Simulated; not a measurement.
# Sr2, r2SCAN: a self-consistent calculation at fixed positions

Program: an electronic-structure code (development build), plane waves with its own PAW datasets. The cell matches entry 1540836 of the Crystallography Open Database, at 0.988 times its volume per atom.

## Input

Lengths are in Å, energies in eV and positions fractional. Keys for the starting density, mixing and convergence are left out.

```yaml
crystal:
  lattice:
    - [4.292676, 0.0, 0.0]
    - [-2.146338, 3.717567, 0.0]
    - [0.0, 0.0, 7.021662]
  atoms:
    - { symbol: Sr, position: [0.3333, 0.6667, 0.25] }
    - { symbol: Sr, position: [0.6666, 0.3333, 0.75] }
kpoints:
  mp_grid: { grid: [5, 5, 3], shift: [0.0, 0.0, 0.5] }
magnetization:
  spin_polarized: false
scf:
  occupations: { method: fermi_dirac }
  lower_state_search: "off"
hamiltonian:
  pseudopotentials: { kind: paw }
  xc: r2scan
basis:
  ecutwfc: 500
```

## Result

- Free energy: -7110.2667 eV per cell, -3555.1334 eV per atom (its zero depends on the PAW datasets)
- Energy extrapolated to zero smearing: -7110.2376 eV per cell
- Valence electrons: 20
- k-points at the start of the run: 18
- Spin: not polarised

Electrons near each atom are the smooth valence density's integral over a sphere (radii in Å: Sr 1.40). The spheres may overlap, only waves up to 11 Å⁻¹ are summed, and the values aren't ionic charges.

| Atom | Electrons |
|---|---|
| Sr 1 | 7.94 |
| Sr 2 | 7.94 |

Long-wave Fourier components of the smooth valence density, as its integral over the cell times exp(-iG·r), in electrons:

| h k l | d, Å | Re | Im |
|---|---|---|---|
| 0 1 0 | 3.718 | -5.55 | 0.00 |
| 1 0 0 | 3.718 | -5.55 | 0.00 |
| 1 -1 0 | 3.718 | -5.55 | 0.00 |
| 0 0 2 | 3.511 | -10.6 | 0.00 |
| 0 1 1 | 3.285 | 8.74 | 0.00 |
| 0 1 -1 | 3.285 | -8.74 | 0.00 |
| 1 0 1 | 3.285 | -8.74 | 0.00 |
| 1 0 -1 | 3.285 | 8.74 | 0.00 |
| 1 -1 1 | 3.285 | 8.74 | 0.00 |
| 1 -1 -1 | 3.285 | -8.74 | 0.00 |
| 0 1 2 | 2.553 | 3.79 | 0.00 |
| 0 1 -2 | 2.553 | 3.79 | 0.00 |
| 1 0 2 | 2.553 | 3.79 | 0.00 |
| 1 0 -2 | 2.553 | 3.79 | 0.00 |

This state isn't known to be the ground state.
